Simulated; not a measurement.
# Au2Cr2S4, r2SCAN: a self-consistent calculation at fixed positions

Program: an electronic-structure code (development build), plane waves with its own PAW datasets. The cell matches entry 1510099 of the Crystallography Open Database, at 1.031 times its volume per atom.

## Input

Lengths are in Å, energies in eV and positions fractional. Keys for the starting density, mixing and convergence are left out.

```yaml
crystal:
  lattice:
    - [0.0, 2.03125982, 14.45640694]
    - [-1.75912859, -1.01564001, 14.45640694]
    - [1.75912859, -1.01564001, 14.45640694]
  atoms:
    - { symbol: Au, position: [0.4164, 0.4164, 0.4163] }
    - { symbol: Au, position: [0.9164, 0.9164, 0.9163] }
    - { symbol: Cr, position: [0.16665, 0.16665, 0.16665] }
    - { symbol: Cr, position: [0.66665, 0.66665, 0.66665] }
    - { symbol: S, position: [0.4702, 0.4702, 0.4701] }
    - { symbol: S, position: [0.9702, 0.9702, 0.9701] }
    - { symbol: S, position: [0.3627, 0.3627, 0.3626] }
    - { symbol: S, position: [0.8627, 0.8627, 0.8626] }
kpoints:
  mp_grid: { grid: [6, 6, 6], shift: [0.0, 0.0, 0.0] }
magnetization:
  spin_polarized: true
scf:
  occupations: { method: cold, width: 0.0921 }
hamiltonian:
  pseudopotentials: { kind: paw }
  xc: r2scan
basis:
  ecutwfc: 500
```

## Result

- Free energy: -36721.7186 eV per cell, -4590.2148 eV per atom (its zero depends on the PAW datasets)
- Energy extrapolated to zero smearing: -36721.7186 eV per cell
- Valence electrons: 90
- k-points at the start of the run: 112 (the crystal's symmetry wasn't imposed)
- Spin: collinear
- Total spin moment of the cell: about 0.0 μB

Electrons near each atom are the smooth valence density's integral over a sphere (radii in Å: Au 1.40, Cr 1.40, S 1.32). The spheres may overlap, only waves up to 11 Å⁻¹ are summed, and the values aren't ionic charges. The spin moments are the program's own, from other spheres that don't overlap.

| Atom | Electrons | Spin moment, μB |
|---|---|---|
| Au 1 | 17.85 | 0.00 |
| Au 2 | 17.85 | 0.00 |
| Cr 3 | 13.41 | -2.74 |
| Cr 4 | 13.41 | 2.74 |
| S 5 | 5.54 | 0.06 |
| S 6 | 5.54 | -0.06 |
| S 7 | 5.55 | -0.06 |
| S 8 | 5.55 | 0.06 |

Long-wave Fourier components of the smooth valence density, as its integral over the cell times exp(-iG·r), in electrons:

| h k l | d, Å | Re | Im |
|---|---|---|---|
| 2 2 2 | 7.228 | 0.12 | -0.28 |
| 4 4 4 | 3.614 | 39.5 | 0.49 |
| 0 1 1 | 3.017 | 6.37 | 11.3 |
| 1 0 1 | 3.017 | 6.37 | 11.3 |
| 1 1 0 | 3.017 | 6.39 | 11.3 |
| 1 1 2 | 2.933 | -21.9 | 37.5 |
| 1 2 1 | 2.933 | -21.9 | 37.5 |
| 2 1 1 | 2.933 | -21.9 | 37.5 |
| 2 3 3 | 2.656 | -15.0 | -26.5 |
| 3 3 2 | 2.656 | -15.0 | -26.5 |
| 3 2 3 | 2.656 | -15.0 | -26.5 |
| 3 3 4 | 2.493 | -1.64 | 3.35 |
| 3 4 3 | 2.493 | -1.65 | 3.34 |
| 4 3 3 | 2.493 | -1.65 | 3.34 |

This state isn't known to be the ground state.
